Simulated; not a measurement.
# SrSe6Rb2, PBE0: a self-consistent calculation at fixed positions

Program: an electronic-structure code (development build), plane waves with its own PAW datasets. The cell is a known structure type with other elements put in, at an estimated volume. It was generated, and needn't be a real material.

## Input

Lengths are in Å, energies in eV and positions fractional. Keys for the starting density, mixing and convergence are left out.

```yaml
crystal:
  lattice:
    - [7.208391, 0.0, 0.0]
    - [-3.604196, 6.24265, 0.0]
    - [0.0, 0.0, 5.658364]
  atoms:
    - { symbol: Sr, position: [0.0, 0.0, 0.0] }
    - { symbol: Se, position: [0.167, 0.833, 0.206] }
    - { symbol: Se, position: [0.167, 0.334, 0.206] }
    - { symbol: Se, position: [0.666, 0.833, 0.206] }
    - { symbol: Se, position: [0.833, 0.167, 0.794] }
    - { symbol: Se, position: [0.334, 0.167, 0.794] }
    - { symbol: Se, position: [0.833, 0.666, 0.794] }
    - { symbol: Rb, position: [0.3333, 0.6667, 0.691] }
    - { symbol: Rb, position: [0.6667, 0.3333, 0.309] }
kpoints:
  mp_grid: { grid: [2, 2, 2], shift: [0, 0, 0] }
magnetization:
  spin_polarized: false
scf:
  occupations: { method: fermi_dirac }
hamiltonian:
  pseudopotentials: { kind: paw }
  xc: pbe0
basis:
  ecutwfc: 420
```

## Result

The hybrid ran on the mesh above. Its free energy and density were then corrected to a 3×3×3 mesh, by adding the change that a PBE run showed between the two meshes.

- Free energy: -42902.2265 eV per cell, -4766.9141 eV per atom (its zero depends on the PAW datasets)
- Valence electrons: 124
- k-points at the start of the run: 6
- Spin: not polarised

Electrons near each atom are the smooth valence density's integral over a sphere (radii in Å: Sr 1.40, Se 1.40, Rb 1.40). The spheres may overlap, only waves up to 11 Å⁻¹ are summed, and the values aren't ionic charges.

| Atom | Electrons |
|---|---|
| Sr 1 | 9.27 |
| Se 2 | 14.87 |
| Se 3 | 14.87 |
| Se 4 | 14.87 |
| Se 5 | 14.87 |
| Se 6 | 14.87 |
| Se 7 | 14.87 |
| Rb 8 | 7.46 |
| Rb 9 | 7.46 |

Long-wave Fourier components of the smooth valence density, as its integral over the cell times exp(-iG·r), in electrons:

| h k l | d, Å | Re | Im |
|---|---|---|---|
| 1 -1 0 | 6.243 | 15.2 | 0.00 |
| 0 1 0 | 6.243 | 15.2 | 0.00 |
| 1 0 0 | 6.243 | 15.2 | 0.00 |
| 0 0 1 | 5.658 | 26.0 | 0.00 |
| 1 -1 1 | 4.192 | 24.2 | 0.00 |
| 1 -1 -1 | 4.192 | -0.26 | 0.00 |
| 0 1 1 | 4.192 | 24.3 | 0.00 |
| 0 1 -1 | 4.192 | -0.26 | 0.00 |
| 1 0 1 | 4.192 | -0.26 | 0.00 |
| 1 0 -1 | 4.192 | 24.3 | 0.00 |
| 1 -2 0 | 3.604 | -8.17 | 0.00 |
| 2 -1 0 | 3.604 | -8.17 | 0.00 |
| 1 1 0 | 3.604 | -8.17 | 0.00 |
| 2 -2 0 | 3.121 | -32.8 | 0.00 |

This state isn't known to be the ground state.
